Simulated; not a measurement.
# F6ReK2, PBE: a self-consistent calculation at fixed positions

Program: an electronic-structure code (development build), plane waves with its own PAW datasets. The cell matches entry 2106284 of the Crystallography Open Database, at 0.991 times its volume per atom.

## Input

Lengths are in Å, energies in eV and positions fractional. Keys for the starting density, mixing and convergence are left out.

```yaml
crystal:
  lattice:
    - [2.930421, 5.075634, 0.0]
    - [-2.930421, 5.075634, 0.0]
    - [0.0, 0.0, 4.596758]
  atoms:
    - { symbol: F, position: [0.1617, 0.6766, 0.7724] }
    - { symbol: F, position: [0.1617, 0.1617, 0.7724] }
    - { symbol: F, position: [0.6766, 0.1617, 0.7724] }
    - { symbol: F, position: [0.8383, 0.3234, 0.2276] }
    - { symbol: F, position: [0.3234, 0.8383, 0.2276] }
    - { symbol: F, position: [0.8383, 0.8383, 0.2276] }
    - { symbol: Re, position: [0.0, 0.0, 0.0] }
    - { symbol: K, position: [0.3333, 0.3334, 0.3007] }
    - { symbol: K, position: [0.6667, 0.6666, 0.6993] }
kpoints:
  mp_grid: { grid: [4, 4, 4], shift: [0.0, 0.0, 0.0] }
magnetization:
  spin_polarized: false
scf:
  occupations: { method: fermi_dirac, width: 0.0255 }
  lower_state_search: "off"
hamiltonian:
  pseudopotentials: { kind: paw }
  xc: pbe
basis:
  ecutwfc: 420
```

## Result

- Free energy: -18798.2608 eV per cell, -2088.6956 eV per atom (its zero depends on the PAW datasets)
- Energy extrapolated to zero smearing: -18798.2285 eV per cell
- Valence electrons: 75
- k-points at the start of the run: 24
- Spin: not polarised

Electrons near each atom are the smooth valence density's integral over a sphere (radii in Å: F 0.96, Re 1.40, K 1.40). The spheres may overlap, only waves up to 11 Å⁻¹ are summed, and the values aren't ionic charges.

| Atom | Electrons |
|---|---|
| F 1 | 6.73 |
| F 2 | 6.73 |
| F 3 | 6.73 |
| F 4 | 6.73 |
| F 5 | 6.73 |
| F 6 | 6.73 |
| Re 7 | 14.30 |
| K 8 | 7.82 |
| K 9 | 7.82 |

Long-wave Fourier components of the smooth valence density, as its integral over the cell times exp(-iG·r), in electrons:

| h k l | d, Å | Re | Im |
|---|---|---|---|
| 0 1 0 | 5.076 | 12.5 | 0.00 |
| 1 0 0 | 5.076 | 12.5 | 0.00 |
| 1 1 0 | 5.076 | 12.5 | 0.00 |
| 0 0 1 | 4.597 | 12.2 | 0.00 |
| 0 1 1 | 3.407 | 11.8 | 0.00 |
| 0 1 -1 | 3.407 | 11.7 | 0.00 |
| 1 0 1 | 3.407 | 11.8 | 0.00 |
| 1 0 -1 | 3.407 | 11.7 | 0.00 |
| 1 1 1 | 3.407 | 11.7 | 0.00 |
| 1 1 -1 | 3.407 | 11.8 | 0.00 |
| 1 -1 0 | 2.930 | 7.06 | 0.00 |
| 1 2 0 | 2.930 | 7.06 | 0.00 |
| 2 1 0 | 2.930 | 7.06 | 0.00 |
| 0 2 0 | 2.538 | -12.3 | 0.00 |

This state isn't known to be the ground state.
